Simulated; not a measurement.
# InSm3N, PBE: a self-consistent calculation at fixed positions

Program: an electronic-structure code (development build), plane waves with its own PAW datasets. The cell is a known structure type with other elements put in, then strained and with its atoms displaced. It was generated, and needn't be a real material.

## Input

Lengths are in Å, energies in eV and positions fractional. Keys for the starting density, mixing and convergence are left out.

```yaml
crystal:
  lattice:
    - [4.86308, 0.057636, 0.02826]
    - [0.057636, 5.090362, -0.093644]
    - [0.02826, -0.093644, 5.006979]
  atoms:
    - { symbol: In, position: [0.006227, 0.009606, 0.998893], spin: 0.0 }
    - { symbol: Sm, position: [0.501846, 0.510973, 0.012368], spin: 5.0 }
    - { symbol: Sm, position: [0.00135, 0.497268, 0.496058], spin: 5.0 }
    - { symbol: Sm, position: [0.491036, 0.997794, 0.502364], spin: 5.0 }
    - { symbol: "N", position: [0.503226, 0.499587, 0.501472], spin: 0.0 }
kpoints:
  mp_grid: { grid: [4, 4, 4], shift: [0.5, 0.0, 0.5] }
magnetization:
  spin_polarized: true
  magnetic_field: -3.17
scf:
  occupations: { method: cold, width: 0.026 }
hamiltonian:
  pseudopotentials: { kind: paw }
  xc: pbe
basis:
  ecutwfc: 420
```

## Result

- Free energy: -30718.9988 eV per cell, -6143.7998 eV per atom (its zero depends on the PAW datasets)
- Energy extrapolated to zero smearing: -30718.9987 eV per cell
- Valence electrons: 66
- k-points at the start of the run: 32
- Spin: collinear
- Total spin moment of the cell: about -17.1 μB

Electrons near each atom are the smooth valence density's integral over a sphere (radii in Å: In 1.40, Sm 1.40, N 1.02). The spheres may overlap, only waves up to 11 Å⁻¹ are summed, and the values aren't ionic charges. The spin moments are the program's own, from other spheres that don't overlap.

| Atom | Electrons | Spin moment, μB |
|---|---|---|
| In 1 | 11.50 | 0.04 |
| Sm 2 | 13.79 | -5.37 |
| Sm 3 | 13.82 | -5.33 |
| Sm 4 | 13.77 | -5.42 |
| N 5 | 4.79 | 0.29 |

Long-wave Fourier components of the smooth valence density, as the integral over the cell of the density times exp(-iG·r), in electrons:

| h k l | d, Å | Re | Im |
|---|---|---|---|
| 0 1 0 | 5.087 | -6.40 | 0.17 |
| 0 0 1 | 5.004 | -6.41 | -0.98 |
| 1 0 0 | 4.862 | -6.26 | -0.97 |
| 0 1 -1 | 3.636 | 2.56 | -1.02 |
| 1 1 0 | 3.557 | 2.51 | -2.54 |
| 1 0 1 | 3.508 | 2.58 | 0.75 |
| 0 1 1 | 3.503 | 2.64 | 1.40 |
| 1 -1 0 | 3.474 | 2.55 | 0.49 |
| 1 0 -1 | 3.466 | 2.53 | -0.07 |
| 1 1 -1 | 2.923 | 29.3 | -0.19 |
| 1 -1 1 | 2.901 | 29.2 | 0.36 |
| 1 1 1 | 2.876 | 28.8 | -1.16 |
| 1 -1 -1 | 2.809 | 28.2 | 1.30 |
| 0 2 0 | 2.543 | 31.2 | -1.31 |

This state isn't known to be the ground state. An open f shell has many self-consistent states, and a run often ends in a higher one.
